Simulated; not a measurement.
# Cs2H6B6, PBE: a self-consistent calculation at fixed positions

Program: an electronic-structure code (development build), plane waves with its own PAW datasets. The cell is disordered. It was generated, and needn't be a real material.

## Input

Lengths are in Å, energies in eV and positions fractional. Keys for the starting density, mixing and convergence are left out.

```yaml
crystal:
  lattice:
    - [5.591648, -0.288088, 0.71573]
    - [1.309646, 6.119915, 1.146937]
    - [0.107091, 0.747137, 7.05265]
  atoms:
    - { symbol: Cs, position: [0.253255, 0.954322, 0.085941] }
    - { symbol: Cs, position: [0.800934, 0.213429, 0.640698] }
    - { symbol: H, position: [0.662694, 0.210768, 0.265698] }
    - { symbol: H, position: [0.025108, 0.551915, 0.07168] }
    - { symbol: H, position: [0.242431, 0.425453, 0.930266] }
    - { symbol: H, position: [0.706069, 0.76195, 0.846083] }
    - { symbol: H, position: [0.055882, 0.395918, 0.263872] }
    - { symbol: H, position: [0.240156, 0.726445, 0.794179] }
    - { symbol: B, position: [0.718771, 0.909719, 0.330501] }
    - { symbol: B, position: [0.401292, 0.511197, 0.391018] }
    - { symbol: B, position: [0.341995, 0.180009, 0.422282] }
    - { symbol: B, position: [0.42903, 0.398334, 0.127305] }
    - { symbol: B, position: [0.980795, 0.635315, 0.731569] }
    - { symbol: B, position: [0.287733, 0.767529, 0.543515] }
kpoints:
  mp_grid: { grid: [3, 3, 3], shift: [0.5, 0.5, 0.5] }
magnetization:
  spin_polarized: false
scf:
  occupations: { method: fermi_dirac }
  lower_state_search: "off"
hamiltonian:
  pseudopotentials: { kind: paw }
  xc: pbe
basis:
  ecutwfc: 420
```

## Result

- Free energy: -12350.4354 eV per cell, -882.1740 eV per atom (its zero depends on the PAW datasets)
- Energy extrapolated to zero smearing: -12350.3760 eV per cell
- Valence electrons: 42
- k-points at the start of the run: 14
- Spin: not polarised

Electrons near each atom are the smooth valence density's integral over a sphere (radii in Å: Cs 1.40, H 0.66, B 1.15). The spheres may overlap, only waves up to 11 Å⁻¹ are summed, and the values aren't ionic charges.

| Atom | Electrons |
|---|---|
| Cs 1 | 6.72 |
| Cs 2 | 6.70 |
| H 3 | 0.55 |
| H 4 | 0.49 |
| H 5 | 0.51 |
| H 6 | 0.53 |
| H 7 | 0.50 |
| H 8 | 0.56 |
| B 9 | 2.00 |
| B 10 | 2.21 |
| B 11 | 2.20 |
| B 12 | 2.19 |
| B 13 | 2.11 |
| B 14 | 2.17 |

Long-wave Fourier components of the smooth valence density, as its integral over the cell times exp(-iG·r), in electrons:

| h k l | d, Å | Re | Im |
|---|---|---|---|
| 0 0 1 | 6.774 | -2.61 | -2.04 |
| 0 1 0 | 6.035 | 2.91 | -2.18 |
| 1 0 0 | 5.532 | -1.02 | -4.98 |
| 0 1 1 | 5.254 | 1.05 | 1.44 |
| 1 0 1 | 4.488 | -5.10 | 0.03 |
| 1 1 0 | 4.413 | 4.73 | 1.08 |
| 1 1 1 | 4.252 | -3.05 | -0.06 |
| 1 0 -1 | 4.107 | 6.24 | -10.1 |
| 0 1 -1 | 4.007 | 1.33 | 4.68 |
| 1 -1 0 | 3.810 | -4.61 | -1.00 |
| 1 -1 -1 | 3.482 | 3.34 | 0.33 |
| 0 0 2 | 3.387 | -0.18 | -4.44 |
| 0 1 2 | 3.360 | -0.85 | -2.04 |
| 1 1 -1 | 3.315 | -2.66 | -4.24 |

This state isn't known to be the ground state.
